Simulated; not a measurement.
# LiSc, a composed functional: a self-consistent calculation at fixed positions

Program: an electronic-structure code (development build), plane waves with its own PAW datasets. The cell is a known structure type with other elements put in, at an estimated volume. It was generated, and needn't be a real material.

## Input

Lengths are in Å, energies in eV and positions fractional. Keys for the starting density, mixing and convergence are left out.

```yaml
crystal:
  lattice:
    - [0.0, 2.375799, 2.375799]
    - [2.375799, 0.0, 2.375799]
    - [2.375799, 2.375799, 0.0]
  atoms:
    - { symbol: Li, position: [0.5, 0.5, 0.5] }
    - { symbol: Sc, position: [0.0, 0.0, 0.0] }
kpoints:
  mp_grid: { grid: [7, 7, 7], shift: [0.0, 0.0, 0.0] }
magnetization:
  spin_polarized: false
scf:
  occupations: { method: methfessel_paxton, width: 0.1281 }
  lower_state_search: "off"
hamiltonian:
  pseudopotentials: { kind: paw }
  xc: { exchange: slater, correlation: pbe }
basis:
  ecutwfc: 420
```

## Result

- Free energy: -2263.9864 eV per cell, -1131.9932 eV per atom (its zero depends on the PAW datasets)
- Energy extrapolated to zero smearing: -2263.9849 eV per cell
- Valence electrons: 14
- k-points at the start of the run: 20
- Spin: not polarised

Electrons near each atom are the smooth valence density's integral over a sphere (radii in Å: Li 1.40, Sc 1.40). The spheres may overlap, only waves up to 11 Å⁻¹ are summed, and the values aren't ionic charges.

| Atom | Electrons |
|---|---|
| Li 1 | 3.54 |
| Sc 2 | 9.80 |

Long-wave Fourier components of the smooth valence density, as its integral over the cell times exp(-iG·r), in electrons:

| h k l | d, Å | Re | Im |
|---|---|---|---|
| 0 0 1 | 2.743 | 4.09 | 0.00 |
| 0 1 0 | 2.743 | 4.09 | 0.00 |
| 1 0 0 | 2.743 | 4.09 | 0.00 |
| 1 1 1 | 2.743 | 4.09 | 0.00 |
| 0 1 1 | 2.376 | 6.50 | 0.00 |
| 1 0 1 | 2.376 | 6.50 | 0.00 |
| 1 1 0 | 2.376 | 6.50 | 0.00 |
| 0 1 -1 | 1.680 | 4.44 | 0.00 |
| 1 0 -1 | 1.680 | 4.44 | 0.00 |
| 1 1 2 | 1.680 | 4.44 | 0.00 |
| 1 2 1 | 1.680 | 4.44 | 0.00 |
| 1 -1 0 | 1.680 | 4.44 | 0.00 |
| 2 1 1 | 1.680 | 4.44 | 0.00 |
| 0 1 2 | 1.433 | 0.95 | 0.00 |

This state isn't known to be the ground state.
